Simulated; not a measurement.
# Si18C17Be, r2SCAN: a self-consistent calculation at fixed positions

Program: an electronic-structure code (development build), plane waves with its own PAW datasets. The cell is a crystal's, with a point defect. It was generated, and needn't be a real material.

## Input

Lengths are in Å, energies in eV and positions fractional. Keys for the starting density, mixing and convergence are left out.

```yaml
crystal:
  lattice:
    - [9.22701854, 0.0, 0.0]
    - [-4.61350927, 7.99083246, 0.0]
    - [0.0, 0.0, 4.96721165]
  atoms:
    - { symbol: Si, position: [0.111111111, 0.888888889, 0.0] }
    - { symbol: Si, position: [0.111111111, 0.222222222, 0.0] }
    - { symbol: Si, position: [0.118653424, 0.559326712, 0.00410679] }
    - { symbol: Si, position: [0.444444444, 0.888888889, 0.0] }
    - { symbol: Si, position: [0.444444444, 0.222222222, 0.0] }
    - { symbol: Si, position: [0.444444444, 0.555555556, 0.0] }
    - { symbol: Si, position: [0.777777778, 0.888888889, 0.0] }
    - { symbol: Si, position: [0.774006621, 0.214679909, 0.00410679] }
    - { symbol: Si, position: [0.774006621, 0.559326712, 0.00410679] }
    - { symbol: Si, position: [0.222222222, 0.777777778, 0.5] }
    - { symbol: Si, position: [0.222222222, 0.111111111, 0.5] }
    - { symbol: Si, position: [0.222222222, 0.444444444, 0.5] }
    - { symbol: Si, position: [0.555555556, 0.777777778, 0.5] }
    - { symbol: Si, position: [0.555555556, 0.111111111, 0.5] }
    - { symbol: Si, position: [0.555555556, 0.444444444, 0.5] }
    - { symbol: Si, position: [0.888888889, 0.777777778, 0.5] }
    - { symbol: Si, position: [0.888888889, 0.111111111, 0.5] }
    - { symbol: Si, position: [0.888888889, 0.444444444, 0.487190391] }
    - { symbol: C, position: [0.111111111, 0.888888889, 0.379] }
    - { symbol: C, position: [0.111111111, 0.222222222, 0.379] }
    - { symbol: C, position: [0.111111111, 0.555555556, 0.379] }
    - { symbol: C, position: [0.444444444, 0.888888889, 0.379] }
    - { symbol: C, position: [0.444444444, 0.222222222, 0.379] }
    - { symbol: C, position: [0.444444444, 0.555555556, 0.379] }
    - { symbol: C, position: [0.777777778, 0.888888889, 0.379] }
    - { symbol: C, position: [0.777777778, 0.222222222, 0.379] }
    - { symbol: C, position: [0.777777778, 0.555555556, 0.379] }
    - { symbol: C, position: [0.222222222, 0.777777778, 0.879] }
    - { symbol: C, position: [0.222222222, 0.111111111, 0.879] }
    - { symbol: C, position: [0.222222222, 0.444444444, 0.879] }
    - { symbol: C, position: [0.555555556, 0.777777778, 0.879] }
    - { symbol: C, position: [0.555555556, 0.111111111, 0.879] }
    - { symbol: C, position: [0.555555556, 0.444444444, 0.879] }
    - { symbol: C, position: [0.888888889, 0.777777778, 0.879] }
    - { symbol: C, position: [0.888888889, 0.111111111, 0.879] }
    - { symbol: Be, position: [0.888888889, 0.444444444, 0.879], spin: 2.0 }
kpoints:
  mp_grid: { grid: [3, 3, 4], shift: [0.0, 0.0, 0.5] }
magnetization:
  spin_polarized: true
scf:
  occupations: { method: gaussian, width: 0.0399 }
hamiltonian:
  pseudopotentials: { kind: paw }
  xc: r2scan
basis:
  ecutwfc: 500
```

## Result

- Free energy: -15878.7200 eV per cell, -441.0756 eV per atom (its zero depends on the PAW datasets)
- Energy extrapolated to zero smearing: -15878.7200 eV per cell
- Valence electrons: 142
- k-points at the start of the run: 8
- Spin: collinear
- Total spin moment of the cell: about 1.1 μB

Electrons near each atom are the smooth valence density's integral over a sphere (radii in Å: Si 1.40, C 1.06, Be 1.31). The spheres may overlap, only waves up to 11 Å⁻¹ are summed, and the values aren't ionic charges. The spin moments are the program's own, from other spheres that don't overlap.

| Atom | Electrons | Spin moment, μB |
|---|---|---|
| Si 1 | 4.58 | 0.00 |
| Si 2 | 4.58 | 0.00 |
| Si 3 | 4.56 | 0.01 |
| Si 4 | 4.60 | 0.00 |
| Si 5 | 4.58 | 0.00 |
| Si 6 | 4.60 | 0.00 |
| Si 7 | 4.60 | 0.00 |
| Si 8 | 4.56 | 0.01 |
| Si 9 | 4.56 | 0.01 |
| Si 10 | 4.58 | 0.00 |
| Si 11 | 4.59 | 0.00 |
| Si 12 | 4.58 | 0.00 |
| Si 13 | 4.59 | 0.00 |
| Si 14 | 4.58 | 0.00 |
| Si 15 | 4.58 | 0.00 |
| Si 16 | 4.58 | 0.00 |
| Si 17 | 4.58 | 0.00 |
| Si 18 | 4.47 | 0.08 |
| C 19 | 4.33 | 0.00 |
| C 20 | 4.33 | 0.00 |
| C 21 | 4.33 | 0.06 |
| C 22 | 4.33 | 0.00 |
| C 23 | 4.33 | 0.00 |
| C 24 | 4.33 | 0.00 |
| C 25 | 4.33 | 0.00 |
| C 26 | 4.33 | 0.06 |
| C 27 | 4.33 | 0.06 |
| C 28 | 4.33 | 0.01 |
| C 29 | 4.33 | 0.00 |
| C 30 | 4.33 | 0.01 |
| C 31 | 4.33 | 0.00 |
| C 32 | 4.33 | 0.01 |
| C 33 | 4.33 | 0.01 |
| C 34 | 4.33 | 0.01 |
| C 35 | 4.33 | 0.01 |
| Be 36 | 3.34 | 0.16 |

Long-wave Fourier components of the smooth valence density, as its integral over the cell times exp(-iG·r), in electrons:

| h k l | d, Å | Re | Im |
|---|---|---|---|
| 0 1 0 | 7.991 | 2.00 | 0.83 |
| 1 0 0 | 7.991 | -1.72 | -1.31 |
| 1 -1 0 | 7.991 | 2.00 | 0.83 |
| 0 0 1 | 4.967 | -1.20 | -1.59 |
| 1 1 0 | 4.614 | 1.05 | 1.83 |
| 1 -2 0 | 4.614 | -2.11 | 0.00 |
| 2 -1 0 | 4.614 | 1.05 | 1.83 |
| 0 1 1 | 4.219 | 0.79 | 1.92 |
| 0 1 -1 | 4.219 | 1.78 | -0.85 |
| 1 0 1 | 4.219 | -0.15 | -1.96 |
| 1 0 -1 | 4.219 | -2.06 | 0.27 |
| 1 -1 1 | 4.219 | 0.79 | 1.92 |
| 1 -1 -1 | 4.219 | 1.78 | -0.85 |
| 0 2 0 | 3.995 | -1.42 | -1.46 |

This state isn't known to be the ground state.
